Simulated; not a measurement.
# Mg3Li4N6Ge2, r2SCAN: a self-consistent calculation at fixed positions

Program: an electronic-structure code (development build), plane waves with its own PAW datasets. The cell is a known structure type with other elements put in, then strained and with its atoms displaced. It was generated, and needn't be a real material.

## Input

Lengths are in Å, energies in eV and positions fractional. Keys for the starting density, mixing and convergence are left out.

```yaml
crystal:
  lattice:
    - [2.841705, 4.626799, 0.003261]
    - [2.841809, -4.626864, 0.009928]
    - [0.116881, 0.004197, -5.812979]
  atoms:
    - { symbol: Mg, position: [0.997157, 0.990275, 0.002168] }
    - { symbol: Li, position: [0.533387, 0.176914, 0.888127] }
    - { symbol: Li, position: [0.81497, 0.4549, 0.105433] }
    - { symbol: Li, position: [0.434615, 0.828533, 0.10111] }
    - { symbol: Li, position: [0.155498, 0.504171, 0.870718] }
    - { symbol: Mg, position: [0.193746, 0.809895, 0.529377] }
    - { symbol: Mg, position: [0.816857, 0.185371, 0.482953] }
    - { symbol: "N", position: [0.50951, 0.825843, 0.816339] }
    - { symbol: "N", position: [0.125149, 0.43373, 0.193263] }
    - { symbol: "N", position: [0.473103, 0.118347, 0.201204] }
    - { symbol: "N", position: [0.855397, 0.539754, 0.813299] }
    - { symbol: "N", position: [0.306852, 0.31151, 0.629837] }
    - { symbol: "N", position: [0.674099, 0.692923, 0.375518] }
    - { symbol: Ge, position: [0.669217, 0.713726, 0.696334] }
    - { symbol: Ge, position: [0.399977, 0.374717, 0.332638] }
kpoints:
  mp_grid: { grid: [4, 4, 3], shift: [0.5, 0.0, 0.5] }
magnetization:
  spin_polarized: false
scf:
  occupations: { method: fermi_dirac, width: 0.0865 }
  lower_state_search: "off"
hamiltonian:
  pseudopotentials: { kind: paw }
  xc: r2scan
basis:
  ecutwfc: 500
```

## Result

- Free energy: -17514.7842 eV per cell, -1167.6523 eV per atom (its zero depends on the PAW datasets)
- Energy extrapolated to zero smearing: -17514.7842 eV per cell
- Valence electrons: 100
- k-points at the start of the run: 24
- Spin: not polarised

Electrons near each atom are the smooth valence density's integral over a sphere (radii in Å: Mg 1.40, Li 1.40, N 1.02, Ge 1.40). The spheres may overlap, only waves up to 11 Å⁻¹ are summed, and the values aren't ionic charges.

| Atom | Electrons |
|---|---|
| Mg 1 | 8.85 |
| Li 2 | 4.14 |
| Li 3 | 4.59 |
| Li 4 | 5.12 |
| Li 5 | 4.50 |
| Mg 6 | 8.85 |
| Mg 7 | 8.92 |
| N 8 | 5.59 |
| N 9 | 4.97 |
| N 10 | 5.09 |
| N 11 | 5.04 |
| N 12 | 4.95 |
| N 13 | 5.13 |
| Ge 14 | 15.55 |
| Ge 15 | 15.08 |

Long-wave Fourier components of the smooth valence density, as its integral over the cell times exp(-iG·r), in electrons:

| h k l | d, Å | Re | Im |
|---|---|---|---|
| 0 0 1 | 5.813 | -10.7 | 1.67 |
| 0 1 0 | 4.843 | -5.08 | 3.28 |
| 1 0 0 | 4.842 | -9.32 | 2.59 |
| 1 -1 0 | 4.627 | 13.6 | 2.58 |
| 1 0 1 | 3.750 | -4.04 | 3.24 |
| 0 1 1 | 3.747 | -13.9 | 3.37 |
| 0 1 -1 | 3.695 | 25.1 | -1.85 |
| 1 0 -1 | 3.692 | 19.1 | -2.35 |
| 1 -1 1 | 3.623 | -4.92 | -0.40 |
| 1 -1 -1 | 3.618 | -0.46 | -2.27 |
| 0 0 2 | 2.907 | -1.28 | 1.96 |
| 1 1 0 | 2.841 | -2.20 | 0.70 |
| 1 -2 0 | 2.711 | -6.20 | -2.77 |
| 2 -1 0 | 2.711 | -12.7 | 3.44 |

This state isn't known to be the ground state.
